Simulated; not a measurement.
# CoCl2, a composed functional: a self-consistent calculation at fixed positions

Program: an electronic-structure code (development build), plane waves with its own PAW datasets. The cell is a known structure type with other elements put in, at an estimated volume. It was generated, and needn't be a real material.

## Input

Lengths are in Å, energies in eV and positions fractional. Keys for the starting density, mixing and convergence are left out.

```yaml
crystal:
  lattice:
    - [1.127212, -3.466121, 0.0]
    - [0.0, 1.916348, -3.100359]
    - [5.892672, 0.0, 0.0]
  atoms:
    - { symbol: Co, position: [0.0, 0.0, 0.0], spin: 3.0 }
    - { symbol: Cl, position: [0.5, 0.75, 0.75] }
    - { symbol: Cl, position: [0.5, 0.25, 0.25] }
kpoints:
  mp_grid: { grid: [4, 4, 2], shift: [0, 0, 0] }
magnetization:
  spin_polarized: true
scf:
  occupations: { method: fermi_dirac }
hamiltonian:
  pseudopotentials: { kind: paw }
  xc: { preset: r2scan0, exx: 0.261 }
basis:
  ecutwfc: 500
```

## Result

The hybrid ran on the mesh above. Its free energy and density were then corrected to a 6×6×3 mesh, by adding the change that an r2SCAN run showed between the two meshes.

- Free energy: -7299.9311 eV per cell, -2433.3104 eV per atom (its zero depends on the PAW datasets)
- Valence electrons: 31
- k-points at the start of the run: 14
- Spin: collinear
- Total spin moment of the cell: about 3.0 μB

Electrons near each atom are the smooth valence density's integral over a sphere (radii in Å: Co 1.39, Cl 1.28). The spheres may overlap, only waves up to 11 Å⁻¹ are summed, and the values aren't ionic charges. The spin moments are the program's own, from other spheres that don't overlap.

| Atom | Electrons | Spin moment, μB |
|---|---|---|
| Co 1 | 15.86 | 2.76 |
| Cl 2 | 6.27 | 0.09 |
| Cl 3 | 6.27 | 0.09 |

Long-wave Fourier components of the smooth valence density, as its integral over the cell times exp(-iG·r), in electrons:

| h k l | d, Å | Re | Im |
|---|---|---|---|
| 0 0 1 | 5.504 | 15.1 | 0.00 |
| 0 1 0 | 3.100 | 12.5 | 0.00 |
| 1 0 1 | 3.100 | 12.5 | 0.00 |
| 1 -1 0 | 3.100 | 12.5 | 0.00 |
| 0 1 1 | 2.948 | 5.41 | 0.00 |
| 1 0 0 | 2.948 | 5.41 | 0.00 |
| 1 -1 1 | 2.948 | 5.41 | 0.00 |
| 0 0 2 | 2.752 | 5.81 | 0.00 |
| 1 -1 -1 | 2.507 | 16.4 | 0.00 |
| 0 1 -1 | 2.507 | 16.4 | 0.00 |
| 1 0 2 | 2.507 | 16.4 | 0.00 |
| 0 1 2 | 2.282 | 10.5 | 0.00 |
| 1 0 -1 | 2.282 | 10.5 | 0.00 |
| 1 -1 2 | 2.282 | 10.5 | 0.00 |

This state isn't known to be the ground state.
